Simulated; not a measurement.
# Rh3Ta, r2SCAN: a self-consistent calculation at fixed positions

Program: an electronic-structure code (development build), plane waves with its own PAW datasets. The cell is a known structure type with other elements put in, at an estimated volume. It was generated, and needn't be a real material.

## Input

Lengths are in Å, energies in eV and positions fractional. Keys for the starting density, mixing and convergence are left out.

```yaml
crystal:
  lattice:
    - [3.930492, 0.0, 0.0]
    - [0.0, 3.930492, 0.0]
    - [0.0, 0.0, 3.930492]
  atoms:
    - { symbol: Rh, position: [0.0, 0.5, 0.5] }
    - { symbol: Rh, position: [0.5, 0.0, 0.5] }
    - { symbol: Rh, position: [0.5, 0.5, 0.0] }
    - { symbol: Ta, position: [0.0, 0.0, 0.0] }
kpoints:
  mp_grid: { grid: [5, 5, 5], shift: [0.0, 0.0, 0.0] }
magnetization:
  spin_polarized: false
scf:
  occupations: { method: fermi_dirac, width: 0.0125 }
  lower_state_search: "off"
hamiltonian:
  pseudopotentials: { kind: paw }
  xc: r2scan
basis:
  ecutwfc: 500
```

## Result

- Free energy: -29192.5695 eV per cell, -7298.1424 eV per atom (its zero depends on the PAW datasets)
- Energy extrapolated to zero smearing: -29192.5674 eV per cell
- Valence electrons: 64
- k-points at the start of the run: 10
- Spin: not polarised

Electrons near each atom are the smooth valence density's integral over a sphere (radii in Å: Rh 1.40, Ta 1.40). The spheres may overlap, only waves up to 11 Å⁻¹ are summed, and the values aren't ionic charges.

| Atom | Electrons |
|---|---|
| Rh 1 | 16.41 |
| Rh 2 | 16.41 |
| Rh 3 | 16.41 |
| Ta 4 | 11.11 |

Long-wave Fourier components of the smooth valence density, as its integral over the cell times exp(-iG·r), in electrons:

| h k l | d, Å | Re | Im |
|---|---|---|---|
| 0 0 1 | 3.930 | -4.42 | 0.00 |
| 0 1 0 | 3.930 | -4.42 | 0.00 |
| 1 0 0 | 3.930 | -4.42 | 0.00 |
| 0 1 1 | 2.779 | -4.11 | 0.00 |
| 0 1 -1 | 2.779 | -4.11 | 0.00 |
| 1 0 1 | 2.779 | -4.11 | 0.00 |
| 1 0 -1 | 2.779 | -4.11 | 0.00 |
| 1 1 0 | 2.779 | -4.11 | 0.00 |
| 1 -1 0 | 2.779 | -4.11 | 0.00 |
| 1 1 1 | 2.269 | 28.1 | 0.00 |
| 1 1 -1 | 2.269 | 28.1 | 0.00 |
| 1 -1 1 | 2.269 | 28.1 | 0.00 |
| 1 -1 -1 | 2.269 | 28.1 | 0.00 |
| 0 0 2 | 1.965 | 22.7 | 0.00 |

This state isn't known to be the ground state.
